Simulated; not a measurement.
# Hg4S4Cl4Cu4, r2SCAN: a self-consistent calculation at fixed positions

Program: an electronic-structure code (development build), plane waves with its own PAW datasets. The cell is disordered. It was generated, and needn't be a real material.

## Input

Lengths are in Å, energies in eV and positions fractional. Keys for the starting density, mixing and convergence are left out.

```yaml
crystal:
  lattice:
    - [8.568566, -0.482957, 1.108287]
    - [0.01801, 5.652923, 0.773869]
    - [1.78014, -1.271148, 7.648043]
  atoms:
    - { symbol: Hg, position: [0.462307, 0.628533, 0.152667] }
    - { symbol: Hg, position: [0.732166, 0.212887, 0.776072] }
    - { symbol: S, position: [0.141004, 0.231041, 0.65087] }
    - { symbol: S, position: [0.13514, 0.544137, 0.146683] }
    - { symbol: S, position: [0.954021, 0.179053, 0.047385] }
    - { symbol: S, position: [0.954614, 0.840292, 0.745001] }
    - { symbol: Hg, position: [0.568005, 0.893499, 0.434579] }
    - { symbol: Hg, position: [0.354026, 0.191989, 0.940934] }
    - { symbol: Cl, position: [0.596502, 0.746404, 0.785849] }
    - { symbol: Cl, position: [0.32527, 0.115987, 0.303911] }
    - { symbol: Cl, position: [0.18514, 0.630426, 0.474668] }
    - { symbol: Cl, position: [0.965201, 0.157843, 0.414199] }
    - { symbol: Cu, position: [0.516777, 0.393832, 0.565021] }
    - { symbol: Cu, position: [0.859275, 0.630843, 0.466544] }
    - { symbol: Cu, position: [0.82932, 0.667545, 0.10023] }
    - { symbol: Cu, position: [0.257966, 0.73337, 0.792069] }
kpoints:
  mp_grid: { grid: [3, 3, 3], shift: [0.5, 0.0, 0.5] }
magnetization:
  spin_polarized: false
scf:
  occupations: { method: fermi_dirac }
  lower_state_search: "off"
hamiltonian:
  pseudopotentials: { kind: paw }
  xc: r2scan
basis:
  ecutwfc: 500
```

## Result

- Free energy: -89785.6320 eV per cell, -5611.6020 eV per atom (its zero depends on the PAW datasets)
- Energy extrapolated to zero smearing: -89785.4990 eV per cell
- Valence electrons: 208
- k-points at the start of the run: 14
- Spin: not polarised

Electrons near each atom are the smooth valence density's integral over a sphere (radii in Å: Hg 1.40, S 1.32, Cl 1.28, Cu 1.40). The spheres may overlap, only waves up to 11 Å⁻¹ are summed, and the values aren't ionic charges.

| Atom | Electrons |
|---|---|
| Hg 1 | 18.46 |
| Hg 2 | 18.43 |
| S 3 | 4.84 |
| S 4 | 5.01 |
| S 5 | 4.85 |
| S 6 | 4.98 |
| Hg 7 | 18.47 |
| Hg 8 | 18.44 |
| Cl 9 | 6.16 |
| Cl 10 | 6.13 |
| Cl 11 | 6.13 |
| Cl 12 | 6.11 |
| Cu 13 | 17.93 |
| Cu 14 | 17.90 |
| Cu 15 | 17.88 |
| Cu 16 | 17.90 |

Long-wave Fourier components of the smooth valence density, as the integral over the cell of the density times exp(-iG·r), in electrons:

| h k l | d, Å | Re | Im |
|---|---|---|---|
| 1 0 0 | 8.091 | -29.3 | 9.20 |
| 0 0 1 | 7.440 | -8.32 | 12.2 |
| 1 0 1 | 6.802 | 9.24 | -21.3 |
| 0 1 0 | 5.702 | -20.1 | 22.2 |
| 1 -1 0 | 4.721 | 4.87 | -11.6 |
| 1 0 -1 | 4.710 | -3.45 | -14.3 |
| 1 1 0 | 4.603 | -7.54 | 2.52 |
| 0 1 -1 | 4.561 | -20.6 | -14.4 |
| 0 1 1 | 4.491 | 25.7 | 6.97 |
| 1 -1 1 | 4.452 | 14.2 | -23.6 |
| 1 1 1 | 4.292 | -15.1 | 33.4 |
| 2 0 1 | 4.237 | -8.98 | -2.16 |
| 2 0 0 | 4.046 | -2.40 | 29.0 |
| 1 0 2 | 3.950 | 9.49 | 12.0 |

This state isn't known to be the ground state.
